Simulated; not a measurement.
# F6Br2, PBE: a self-consistent calculation at fixed positions

Program: an electronic-structure code (development build), plane waves with its own PAW datasets. The cell is strained, with displaced atoms. It was generated, and needn't be a real material.

## Input

Lengths are in Å, energies in eV and positions fractional. Keys for the starting density, mixing and convergence are left out.

```yaml
crystal:
  lattice:
    - [2.795845, 3.719021, -0.085171]
    - [2.716353, -3.661184, -0.008047]
    - [0.116176, 0.069934, -6.663411]
  atoms:
    - { symbol: F, position: [0.093454, 0.860424, 0.023774] }
    - { symbol: F, position: [0.870359, 0.112038, 0.552767] }
    - { symbol: F, position: [0.574814, 0.436023, 0.797112] }
    - { symbol: F, position: [0.414574, 0.551266, 0.279082] }
    - { symbol: F, position: [0.248049, 0.73208, 0.701592] }
    - { symbol: F, position: [0.758636, 0.240738, 0.180413] }
    - { symbol: Br, position: [0.364158, 0.636173, 0.919785] }
    - { symbol: Br, position: [0.644785, 0.323409, 0.42841] }
kpoints:
  mp_grid: { grid: [4, 4, 3], shift: [0.5, 0.0, 0.0] }
magnetization:
  spin_polarized: false
scf:
  occupations: { method: fermi_dirac }
  lower_state_search: "off"
hamiltonian:
  pseudopotentials: { kind: paw }
  xc: pbe
basis:
  ecutwfc: 420
```

## Result

- Free energy: -10406.2584 eV per cell, -1300.7823 eV per atom (its zero depends on the PAW datasets)
- Energy extrapolated to zero smearing: -10406.2582 eV per cell
- Valence electrons: 56
- k-points at the start of the run: 24
- Spin: not polarised

Electrons near each atom are the smooth valence density's integral over a sphere (radii in Å: F 0.96, Br 1.40). The spheres may overlap, only waves up to 11 Å⁻¹ are summed, and the values aren't ionic charges.

| Atom | Electrons |
|---|---|
| F 1 | 6.64 |
| F 2 | 6.65 |
| F 3 | 6.77 |
| F 4 | 6.63 |
| F 5 | 6.76 |
| F 6 | 6.63 |
| Br 7 | 7.41 |
| Br 8 | 6.53 |

Long-wave Fourier components of the smooth valence density, as its integral over the cell times exp(-iG·r), in electrons:

| h k l | d, Å | Re | Im |
|---|---|---|---|
| 0 0 1 | 6.659 | 1.81 | 1.49 |
| 1 0 0 | 4.459 | -6.28 | 0.76 |
| 0 1 0 | 4.371 | -7.71 | -0.20 |
| 1 0 1 | 3.775 | 6.48 | -6.49 |
| 1 -1 0 | 3.689 | -5.00 | 1.50 |
| 0 1 1 | 3.679 | -8.72 | 7.86 |
| 1 0 -1 | 3.639 | -5.27 | -6.63 |
| 0 1 -1 | 3.629 | 6.10 | 7.94 |
| 0 0 2 | 3.330 | -4.65 | -2.52 |
| 1 -1 1 | 3.255 | 3.95 | -7.91 |
| 1 -1 -1 | 3.199 | -2.32 | -7.67 |
| 1 1 0 | 2.754 | 34.1 | 3.82 |
| 1 0 2 | 2.720 | 15.0 | -8.17 |
| 0 1 2 | 2.668 | 12.2 | -9.22 |

This state isn't known to be the ground state.
